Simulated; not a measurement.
# CrBaF6, r2SCAN with spin-orbit coupling: a self-consistent calculation at fixed positions

Program: an electronic-structure code (development build), plane waves with its own PAW datasets. The cell is a known structure type with other elements put in, then strained and with its atoms displaced. It was generated, and needn't be a real material.

## Input

Lengths are in Å, energies in eV and positions fractional. Keys for the starting density, mixing and convergence are left out.

```yaml
crystal:
  lattice:
    - [2.864366, 4.851802, -0.12037]
    - [-2.720363, 4.768662, -0.046316]
    - [-0.113473, -3.291905, 5.041757]
  atoms:
    - { symbol: Cr, position: [0.994945, 0.000413, 0.993445], spin: 3, spin_axis: [-0.01884, -0.54661, 0.83717] }
    - { symbol: Ba, position: [0.490674, 0.492864, 0.488585] }
    - { symbol: F, position: [0.231279, 0.636136, 0.778641] }
    - { symbol: F, position: [0.92088, 0.218172, 0.766637] }
    - { symbol: F, position: [0.618553, 0.923806, 0.767523] }
    - { symbol: F, position: [0.815307, 0.345974, 0.233539] }
    - { symbol: F, position: [0.068365, 0.800723, 0.231447] }
    - { symbol: F, position: [0.372327, 0.072892, 0.232377] }
kpoints:
  mp_grid: { grid: [4, 4, 4], shift: [0.0, 0.5, 0.0] }
magnetization:
  noncollinear: true
  spin_orbit: true
scf:
  occupations: { method: fermi_dirac, width: 0.0317 }
hamiltonian:
  pseudopotentials: { kind: paw_fr }
  xc: r2scan
basis:
  ecutwfc: 500
```

## Result

- Free energy: -14198.0890 eV per cell, -1774.7611 eV per atom (its zero depends on the PAW datasets)
- Energy extrapolated to zero smearing: -14198.0890 eV per cell
- Valence electrons: 66
- k-points at the start of the run: 64
- Spin: spinor wavefunctions
- Total spin moment of the cell: about (0.0, -1.1, 1.7) μB

Electrons near each atom are the smooth valence density's integral over a sphere (radii in Å: Cr 1.40, Ba 1.40, F 0.96). The spheres may overlap, only waves up to 11 Å⁻¹ are summed, and the values aren't ionic charges. The spin moments are the program's own, under a smooth weight round each atom that overlaps its neighbours', so an atom can show some of a neighbour's spin and they needn't add up to the total.

| Atom | Electrons | Spin moment (x, y, z), μB |
|---|---|---|
| Cr 1 | 13.49 | -0.04, -1.05, 1.61 |
| Ba 2 | 7.50 | 0.00, 0.00, -0.01 |
| F 3 | 6.69 | 0.00, -0.02, 0.04 |
| F 4 | 6.70 | 0.00, -0.04, 0.06 |
| F 5 | 6.70 | 0.00, -0.04, 0.06 |
| F 6 | 6.69 | 0.00, -0.04, 0.07 |
| F 7 | 6.70 | 0.00, -0.04, 0.06 |
| F 8 | 6.72 | 0.00, -0.04, 0.06 |

Long-wave Fourier components of the smooth valence density, as its integral over the cell times exp(-iG·r), in electrons:

| h k l | d, Å | Re | Im |
|---|---|---|---|
| 0 0 1 | 4.983 | 9.69 | -0.05 |
| 1 1 -1 | 4.622 | 10.1 | -0.54 |
| 1 0 0 | 4.593 | 10.6 | -0.39 |
| 0 1 0 | 4.548 | 12.0 | -0.80 |
| 1 0 -1 | 4.168 | 19.1 | 1.48 |
| 0 1 -1 | 4.010 | 19.5 | 1.06 |
| 1 1 0 | 3.982 | 19.3 | -0.50 |
| 1 1 -2 | 3.000 | 10.6 | 0.16 |
| 0 1 1 | 2.948 | 9.75 | -0.05 |
| 1 0 1 | 2.914 | 10.6 | -1.27 |
| 2 1 -1 | 2.815 | -2.29 | 0.34 |
| 1 -1 0 | 2.791 | -3.33 | 2.05 |
| 1 2 -1 | 2.745 | -2.15 | 0.79 |
| 1 0 -2 | 2.597 | 1.10 | 0.28 |

This state isn't known to be the ground state.
